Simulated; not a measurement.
# MgBr2O2H4, a composed functional: a self-consistent calculation at fixed positions

Program: an electronic-structure code (development build), plane waves with its own PAW datasets. The cell is a known structure type with other elements put in, at an estimated volume. It was generated, and needn't be a real material.

## Input

Lengths are in Å, energies in eV and positions fractional. Keys for the starting density, mixing and convergence are left out.

```yaml
crystal:
  lattice:
    - [3.845923, 4.450216, 0.0]
    - [3.845923, -4.450216, 0.0]
    - [0.591572, 0.0, -3.751995]
  atoms:
    - { symbol: Mg, position: [0.0, 0.0, 0.0] }
    - { symbol: Br, position: [0.2441, 0.2441, 0.4297] }
    - { symbol: Br, position: [0.7559, 0.7559, 0.5703] }
    - { symbol: O, position: [0.2363, 0.7637, 0.0] }
    - { symbol: O, position: [0.7637, 0.2363, 0.0] }
    - { symbol: H, position: [0.390414, 0.770499, 0.852232] }
    - { symbol: H, position: [0.229501, 0.609586, 0.147768] }
    - { symbol: H, position: [0.609586, 0.229501, 0.147768] }
    - { symbol: H, position: [0.770499, 0.390414, 0.852232] }
kpoints:
  mp_grid: { grid: [3, 3, 5], shift: [0.0, 0.0, 0.0] }
magnetization:
  spin_polarized: false
scf:
  occupations: { method: tetrahedron }
  lower_state_search: "off"
hamiltonian:
  pseudopotentials: { kind: paw }
  xc: { exchange: r2scan, correlation: pbe }
basis:
  ecutwfc: 500
```

## Result

- Free energy: -8719.2091 eV per cell, -968.8010 eV per atom (its zero depends on the PAW datasets)
- Valence electrons: 40
- k-points at the start of the run: 16
- Spin: not polarised

Electrons near each atom are the smooth valence density's integral over a sphere (radii in Å: Mg 1.40, Br 1.40, O 0.95, H 0.66). The spheres may overlap, only waves up to 11 Å⁻¹ are summed, and the values aren't ionic charges.

| Atom | Electrons |
|---|---|
| Mg 1 | 9.03 |
| Br 2 | 6.20 |
| Br 3 | 6.20 |
| O 4 | 5.99 |
| O 5 | 5.99 |
| H 6 | 0.94 |
| H 7 | 0.94 |
| H 8 | 0.94 |
| H 9 | 0.94 |

Long-wave Fourier components of the smooth valence density, as the integral over the cell of the density times exp(-iG·r), in electrons:

| h k l | d, Å | Re | Im |
|---|---|---|---|
| 0 1 0 | 5.779 | 9.09 | 0.00 |
| 1 0 0 | 5.779 | 9.09 | 0.00 |
| 1 -1 0 | 4.450 | 5.03 | 0.00 |
| 1 1 0 | 3.799 | 11.0 | 0.00 |
| 0 0 1 | 3.752 | 11.9 | 0.00 |
| 0 1 1 | 3.332 | 4.23 | 0.00 |
| 1 0 1 | 3.332 | 4.23 | 0.00 |
| 0 1 -1 | 2.989 | 9.98 | 0.00 |
| 1 0 -1 | 2.989 | 9.98 | 0.00 |
| 1 1 1 | 2.905 | 22.2 | 0.00 |
| 0 2 0 | 2.889 | -7.95 | 0.00 |
| 2 0 0 | 2.889 | -7.95 | 0.00 |
| 1 -1 1 | 2.869 | -7.43 | 0.00 |
| 1 -1 -1 | 2.869 | -7.43 | 0.00 |

This state isn't known to be the ground state.
